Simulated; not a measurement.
# Os2ThSi2, PBE +U with spin-orbit coupling: a self-consistent calculation at fixed positions

Program: an electronic-structure code (development build), plane waves with its own PAW datasets. The cell is a known structure type with other elements put in, then strained and with its atoms displaced. It was generated, and needn't be a real material.

## Input

Lengths are in Å, energies in eV and positions fractional. Keys for the starting density, mixing and convergence are left out.

```yaml
crystal:
  lattice:
    - [-0.007888, 4.132926, -0.018927]
    - [4.14956, -0.007888, -0.007414]
    - [2.079451, 2.08451, -4.798382]
  atoms:
    - { symbol: Os, position: [0.775448, 0.306577, 0.492369] }
    - { symbol: Os, position: [0.264772, 0.740326, 0.484603] }
    - { symbol: Th, position: [0.942221, 0.008278, 0.019869] }
    - { symbol: Si, position: [0.371955, 0.347634, 0.280635] }
    - { symbol: Si, position: [0.641735, 0.633077, 0.750513] }
kpoints:
  mp_grid: { grid: [5, 5, 4], shift: [0.0, 0.0, 0.5] }
magnetization:
  noncollinear: true
  spin_orbit: true
scf:
  occupations: { method: fermi_dirac }
hamiltonian:
  pseudopotentials: { kind: paw_fr }
  xc: pbe
  hubbard:
    projectors: all-electron-ortho-atomic
    sites: [{ species: Os, l: d, u_eff: 2.57 }]
basis:
  ecutwfc: 420
```

## Result

- Free energy: -37403.6909 eV per cell, -7480.7382 eV per atom (its zero depends on the PAW datasets)
- Energy extrapolated to zero smearing: -37403.6573 eV per cell
- Valence electrons: 52
- k-points at the start of the run: 50
- Spin: spinor wavefunctions, with every site's spin moment under 0.01 μB

Electrons near each atom are the smooth valence density's integral over a sphere (radii in Å: Os 1.40, Th 1.40, Si 1.40). The spheres may overlap, only waves up to 11 Å⁻¹ are summed, and the values aren't ionic charges.

| Atom | Electrons |
|---|---|
| Os 1 | 15.45 |
| Os 2 | 15.45 |
| Th 3 | 8.65 |
| Si 4 | 4.56 |
| Si 5 | 4.13 |

Eigenvalues of the Hubbard occupation matrices (spin and orbital together):

- Os 1 5d: 0.60 0.60 0.69 0.69 0.74 0.74 0.80 0.80 0.81 0.81
- Os 2 5d: 0.60 0.60 0.69 0.69 0.74 0.74 0.80 0.80 0.81 0.81

Long-wave Fourier components of the smooth valence density, as its integral over the cell times exp(-iG·r), in electrons:

| h k l | d, Å | Re | Im |
|---|---|---|---|
| 0 0 1 | 4.785 | -18.5 | -2.77 |
| 0 1 1 | 3.812 | 8.21 | -1.31 |
| 1 0 1 | 3.807 | 1.78 | 1.83 |
| 0 1 0 | 3.802 | -1.16 | 0.23 |
| 1 0 0 | 3.781 | 3.65 | 2.08 |
| 1 -1 0 | 2.934 | -12.3 | 0.87 |
| 1 1 1 | 2.923 | -11.3 | 4.01 |
| 1 0 2 | 2.537 | 4.72 | 0.09 |
| 0 1 2 | 2.534 | -0.49 | -0.86 |
| 0 1 -1 | 2.525 | 6.12 | -0.26 |
| 1 0 -1 | 2.514 | 2.99 | 1.25 |
| 1 -1 1 | 2.506 | 16.7 | 2.09 |
| 1 1 2 | 2.504 | 16.4 | -1.69 |
| 1 -1 -1 | 2.497 | 16.3 | 0.51 |

This state isn't known to be the ground state.
